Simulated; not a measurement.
# Mg4Li4N4, PBE: a self-consistent calculation at fixed positions

Program: an electronic-structure code (development build), plane waves with its own PAW datasets. The cell is a crystal's, with a point defect. It was generated, and needn't be a real material.

## Input

Lengths are in Å, energies in eV and positions fractional. Keys for the starting density, mixing and convergence are left out.

```yaml
crystal:
  lattice:
    - [7.29504, -0.012038, -0.076983]
    - [-0.005897, 3.389811, -0.030551]
    - [-0.053923, -0.043682, 5.35445]
  atoms:
    - { symbol: Mg, position: [0.120809, 0.241773, 0.02857] }
    - { symbol: Mg, position: [0.363332, 0.744875, 0.51333] }
    - { symbol: Mg, position: [0.639382, 0.261778, 0.487103] }
    - { symbol: Mg, position: [0.847639, 0.757626, 0.964154] }
    - { symbol: Li, position: [0.081989, 0.26638, 0.501678] }
    - { symbol: Li, position: [0.425598, 0.730823, 0.016165] }
    - { symbol: Li, position: [0.611703, 0.252876, 0.976365] }
    - { symbol: "N", position: [0.919323, 0.734148, 0.473701] }
    - { symbol: "N", position: [0.389969, 0.242299, 0.270492] }
    - { symbol: "N", position: [0.132088, 0.762907, 0.764977] }
    - { symbol: Li, position: [0.875322, 0.246415, 0.221171] }
    - { symbol: "N", position: [0.620509, 0.74074, 0.716375] }
kpoints:
  mp_grid: { grid: [3, 5, 4], shift: [0.0, 0.0, 0.5] }
magnetization:
  spin_polarized: false
scf:
  occupations: { method: fermi_dirac }
  lower_state_search: "off"
hamiltonian:
  pseudopotentials: { kind: paw }
  xc: pbe
basis:
  ecutwfc: 420
```

## Result

- Free energy: -10048.0974 eV per cell, -837.3414 eV per atom (its zero depends on the PAW datasets)
- Energy extrapolated to zero smearing: -10048.0555 eV per cell
- Valence electrons: 72
- k-points at the start of the run: 30
- Spin: not polarised

Electrons near each atom are the smooth valence density's integral over a sphere (radii in Å: Mg 1.40, Li 1.40, N 1.02). The spheres may overlap, only waves up to 11 Å⁻¹ are summed, and the values aren't ionic charges.

| Atom | Electrons |
|---|---|
| Mg 1 | 9.30 |
| Mg 2 | 9.48 |
| Mg 3 | 9.47 |
| Mg 4 | 9.40 |
| Li 5 | 3.39 |
| Li 6 | 3.16 |
| Li 7 | 3.29 |
| N 8 | 4.48 |
| N 9 | 4.78 |
| N 10 | 4.67 |
| Li 11 | 3.62 |
| N 12 | 4.83 |

Long-wave Fourier components of the smooth valence density, as its integral over the cell times exp(-iG·r), in electrons:

| h k l | d, Å | Re | Im |
|---|---|---|---|
| 1 0 0 | 7.294 | 0.04 | 1.46 |
| 0 0 1 | 5.353 | -2.97 | 1.85 |
| 1 0 -1 | 4.359 | 15.7 | -0.61 |
| 1 0 1 | 4.274 | 10.9 | 1.03 |
| 2 0 0 | 3.647 | 0.74 | -1.09 |
| 0 1 0 | 3.389 | -0.60 | 3.41 |
| 1 -1 0 | 3.078 | 2.11 | -1.65 |
| 1 1 0 | 3.070 | -0.19 | 0.36 |
| 2 0 -1 | 3.043 | -10.7 | 0.04 |
| 2 0 1 | 2.985 | 8.15 | -3.53 |
| 0 1 -1 | 2.886 | 16.4 | -1.75 |
| 0 1 1 | 2.842 | -12.7 | -1.74 |
| 1 1 -1 | 2.691 | -14.8 | -2.92 |
| 0 0 2 | 2.676 | 23.2 | 1.16 |

This state isn't known to be the ground state.
